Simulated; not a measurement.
# Au4Sc2Rb2, a composed functional: a self-consistent calculation at fixed positions

Program: an electronic-structure code (development build), plane waves with its own PAW datasets. The cell is a known structure type with other elements put in, at an estimated volume. It was generated, and needn't be a real material.

## Input

Lengths are in Å, energies in eV and positions fractional. Keys for the starting density, mixing and convergence are left out.

```yaml
crystal:
  lattice:
    - [3.497881, 0.0, 0.0]
    - [-1.74894, 3.029255, 0.0]
    - [0.0, 0.0, 13.756968]
  atoms:
    - { symbol: Au, position: [0.3333, 0.6667, 0.0837] }
    - { symbol: Au, position: [0.6666, 0.3333, 0.5837] }
    - { symbol: Au, position: [0.3333, 0.6667, 0.4163] }
    - { symbol: Au, position: [0.6667, 0.3334, 0.9163] }
    - { symbol: Sc, position: [0.0, 0.0, 0.0] }
    - { symbol: Sc, position: [0.0, 0.0, 0.5] }
    - { symbol: Rb, position: [0.6667, 0.3333, 0.25] }
    - { symbol: Rb, position: [0.3334, 0.6667, 0.75] }
kpoints:
  mp_grid: { grid: [6, 6, 2], shift: [0.0, 0.0, 0.5] }
magnetization:
  spin_polarized: false
scf:
  occupations: { method: fermi_dirac }
  lower_state_search: "off"
hamiltonian:
  pseudopotentials: { kind: paw }
  xc: { exchange: r2scan, correlation: pbesol }
basis:
  ecutwfc: 500
```

## Result

- Free energy: -63558.4404 eV per cell, -7944.8051 eV per atom (its zero depends on the PAW datasets)
- Energy extrapolated to zero smearing: -63558.3540 eV per cell
- Valence electrons: 116
- k-points at the start of the run: 36
- Spin: not polarised

Electrons near each atom are the smooth valence density's integral over a sphere (radii in Å: Au 1.40, Sc 1.40, Rb 1.40). The spheres may overlap, only waves up to 11 Å⁻¹ are summed, and the values aren't ionic charges.

| Atom | Electrons |
|---|---|
| Au 1 | 18.42 |
| Au 2 | 18.42 |
| Au 3 | 18.42 |
| Au 4 | 18.42 |
| Sc 5 | 11.17 |
| Sc 6 | 11.17 |
| Rb 7 | 7.66 |
| Rb 8 | 7.66 |

Long-wave Fourier components of the smooth valence density, as its integral over the cell times exp(-iG·r), in electrons:

| h k l | d, Å | Re | Im |
|---|---|---|---|
| 0 0 2 | 6.878 | 38.6 | 0.00 |
| 0 0 4 | 3.439 | -2.86 | 0.00 |
| 0 1 0 | 3.029 | -15.0 | 0.00 |
| 1 0 0 | 3.029 | -15.0 | 0.00 |
| 1 -1 0 | 3.029 | -15.0 | -0.01 |
| 0 1 1 | 2.958 | 13.1 | 0.00 |
| 0 1 -1 | 2.958 | -13.1 | 0.01 |
| 1 0 1 | 2.958 | -13.1 | 0.00 |
| 1 0 -1 | 2.958 | 13.1 | 0.01 |
| 1 -1 1 | 2.958 | 13.1 | 0.01 |
| 1 -1 -1 | 2.958 | -13.1 | -0.01 |
| 0 1 2 | 2.772 | 4.89 | 0.00 |
| 0 1 -2 | 2.772 | 4.90 | 0.01 |
| 1 0 2 | 2.772 | 4.89 | 0.00 |

This state isn't known to be the ground state.
